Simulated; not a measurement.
# CaN2Be2, PBE: a self-consistent calculation at fixed positions

Program: an electronic-structure code (development build), plane waves with its own PAW datasets. The cell is a known structure type with other elements put in, at an estimated volume. It was generated, and needn't be a real material.

## Input

Lengths are in Å, energies in eV and positions fractional. Keys for the starting density, mixing and convergence are left out.

```yaml
crystal:
  lattice:
    - [1.560593, 2.703022, 0.0]
    - [-1.560593, 2.703022, 0.0]
    - [0.0, 0.0, 5.3736]
  atoms:
    - { symbol: Ca, position: [0.0, 0.0, 0.0] }
    - { symbol: "N", position: [0.33333, 0.33334, 0.2759] }
    - { symbol: "N", position: [0.66667, 0.66666, 0.7241] }
    - { symbol: Be, position: [0.33333, 0.33334, 0.622] }
    - { symbol: Be, position: [0.66667, 0.66666, 0.378] }
kpoints:
  mp_grid: { grid: [7, 7, 4], shift: [0.0, 0.0, 0.5] }
magnetization:
  spin_polarized: false
scf:
  occupations: { method: fermi_dirac }
  lower_state_search: "off"
hamiltonian:
  pseudopotentials: { kind: paw }
  xc: pbe
basis:
  ecutwfc: 420
```

## Result

- Free energy: -2775.0541 eV per cell, -555.0108 eV per atom (its zero depends on the PAW datasets)
- Energy extrapolated to zero smearing: -2775.0541 eV per cell
- Valence electrons: 24
- k-points at the start of the run: 24
- Spin: not polarised

Electrons near each atom are the smooth valence density's integral over a sphere (radii in Å: Ca 1.40, N 1.02, Be 1.31). The spheres may overlap, only waves up to 11 Å⁻¹ are summed, and the values aren't ionic charges.

| Atom | Electrons |
|---|---|
| Ca 1 | 9.06 |
| N 2 | 5.00 |
| N 3 | 5.00 |
| Be 4 | 2.84 |
| Be 5 | 2.84 |

Long-wave Fourier components of the smooth valence density, as the integral over the cell of the density times exp(-iG·r), in electrons:

| h k l | d, Å | Re | Im |
|---|---|---|---|
| 0 0 1 | 5.374 | 4.69 | 0.00 |
| 0 1 0 | 2.703 | 1.58 | 0.00 |
| 1 0 0 | 2.703 | 1.58 | 0.00 |
| 1 1 0 | 2.703 | 1.58 | 0.00 |
| 0 0 2 | 2.687 | -0.89 | 0.00 |
| 0 1 1 | 2.415 | 0.78 | 0.00 |
| 0 1 -1 | 2.415 | 9.79 | 0.00 |
| 1 0 1 | 2.415 | 0.78 | 0.00 |
| 1 0 -1 | 2.415 | 9.79 | 0.00 |
| 1 1 1 | 2.415 | 9.79 | 0.00 |
| 1 1 -1 | 2.415 | 0.78 | 0.00 |
| 1 1 2 | 1.906 | 4.25 | 0.00 |
| 1 1 -2 | 1.906 | 6.02 | 0.00 |
| 0 1 2 | 1.906 | 6.02 | 0.00 |

This state isn't known to be the ground state.
